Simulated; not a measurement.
# CdPd, PBE: a self-consistent calculation at fixed positions

Program: an electronic-structure code (development build), plane waves with its own PAW datasets. The cell matches entry 1524979 of the Crystallography Open Database, at 1.012 times its volume per atom.

## Input

Lengths are in Å, energies in eV and positions fractional. Keys for the starting density, mixing and convergence are left out.

```yaml
crystal:
  lattice:
    - [3.040039, 0.0, 0.0]
    - [0.0, 3.040039, 0.0]
    - [0.0, 0.0, 3.645918]
  atoms:
    - { symbol: Cd, position: [0.0, 0.0, 0.0] }
    - { symbol: Pd, position: [0.5, 0.5, 0.5] }
kpoints:
  mp_grid: { grid: [6, 6, 5], shift: [0.5, 0.5, 0.5] }
magnetization:
  spin_polarized: false
scf:
  occupations: { method: fermi_dirac }
  lower_state_search: "off"
hamiltonian:
  pseudopotentials: { kind: paw }
  xc: pbe
basis:
  ecutwfc: 420
```

## Result

- Free energy: -15228.1411 eV per cell, -7614.0705 eV per atom (its zero depends on the PAW datasets)
- Energy extrapolated to zero smearing: -15228.1301 eV per cell
- Valence electrons: 38
- k-points at the start of the run: 18
- Spin: not polarised

Electrons near each atom are the smooth valence density's integral over a sphere (radii in Å: Cd 1.40, Pd 1.40). The spheres may overlap, only waves up to 11 Å⁻¹ are summed, and the values aren't ionic charges.

| Atom | Electrons |
|---|---|
| Cd 1 | 18.90 |
| Pd 2 | 17.28 |

Long-wave Fourier components of the smooth valence density, as its integral over the cell times exp(-iG·r), in electrons:

| h k l | d, Å | Re | Im |
|---|---|---|---|
| 0 0 1 | 3.646 | 1.74 | 0.00 |
| 0 1 0 | 3.040 | 1.79 | 0.00 |
| 1 0 0 | 3.040 | 1.79 | 0.00 |
| 0 1 1 | 2.335 | 20.0 | 0.00 |
| 0 1 -1 | 2.335 | 20.0 | 0.00 |
| 1 0 1 | 2.335 | 20.0 | 0.00 |
| 1 0 -1 | 2.335 | 20.0 | 0.00 |
| 1 1 0 | 2.150 | 18.3 | 0.00 |
| 1 -1 0 | 2.150 | 18.3 | 0.00 |
| 1 1 1 | 1.852 | 1.80 | 0.00 |
| 1 1 -1 | 1.852 | 1.80 | 0.00 |
| 1 -1 1 | 1.852 | 1.80 | 0.00 |
| 1 -1 -1 | 1.852 | 1.80 | 0.00 |
| 0 0 2 | 1.823 | 14.5 | 0.00 |

This state isn't known to be the ground state.
